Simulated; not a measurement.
# GaCdSe3, PBE: a self-consistent calculation at fixed positions

Program: an electronic-structure code (development build), plane waves with its own PAW datasets. The cell is a known structure type with other elements put in, at an estimated volume. It was generated, and needn't be a real material.

## Input

Lengths are in Å, energies in eV and positions fractional. Keys for the starting density, mixing and convergence are left out.

```yaml
crystal:
  lattice:
    - [4.826918, 0.0, 0.0]
    - [0.0, 4.826918, 0.0]
    - [0.0, 0.0, 4.826918]
  atoms:
    - { symbol: Ga, position: [0.0, 0.0, 0.0] }
    - { symbol: Cd, position: [0.5, 0.5, 0.5] }
    - { symbol: Se, position: [0.0, 0.5, 0.5] }
    - { symbol: Se, position: [0.5, 0.0, 0.5] }
    - { symbol: Se, position: [0.5, 0.5, 0.0] }
kpoints:
  mp_grid: { grid: [4, 4, 4], shift: [0.5, 0.5, 0.5] }
magnetization:
  spin_polarized: false
scf:
  occupations: { method: fermi_dirac }
  lower_state_search: "off"
hamiltonian:
  pseudopotentials: { kind: paw }
  xc: pbe
basis:
  ecutwfc: 420
```

## Result

- Free energy: -28441.5415 eV per cell, -5688.3083 eV per atom (its zero depends on the PAW datasets)
- Energy extrapolated to zero smearing: -28441.4824 eV per cell
- Valence electrons: 81
- k-points at the start of the run: 4
- Spin: not polarised

Electrons near each atom are the smooth valence density's integral over a sphere (radii in Å: Ga 1.40, Cd 1.40, Se 1.40). The spheres may overlap, only waves up to 11 Å⁻¹ are summed, and the values aren't ionic charges.

| Atom | Electrons |
|---|---|
| Ga 1 | 11.43 |
| Cd 2 | 19.43 |
| Se 3 | 14.99 |
| Se 4 | 14.99 |
| Se 5 | 14.99 |

Long-wave Fourier components of the smooth valence density, as its integral over the cell times exp(-iG·r), in electrons:

| h k l | d, Å | Re | Im |
|---|---|---|---|
| 0 0 1 | 4.827 | -19.3 | 0.00 |
| 0 1 0 | 4.827 | -19.3 | 0.00 |
| 1 0 0 | 4.827 | -19.3 | 0.00 |
| 0 1 1 | 3.413 | 12.3 | 0.00 |
| 0 1 -1 | 3.413 | 12.3 | 0.00 |
| 1 0 1 | 3.413 | 12.3 | 0.00 |
| 1 0 -1 | 3.413 | 12.3 | 0.00 |
| 1 1 0 | 3.413 | 12.3 | 0.00 |
| 1 -1 0 | 3.413 | 12.3 | 0.00 |
| 1 1 1 | 2.787 | 26.9 | 0.00 |
| 1 1 -1 | 2.787 | 26.9 | 0.00 |
| 1 -1 1 | 2.787 | 26.9 | 0.00 |
| 1 -1 -1 | 2.787 | 26.9 | 0.00 |
| 0 0 2 | 2.413 | 47.0 | 0.00 |

This state isn't known to be the ground state.
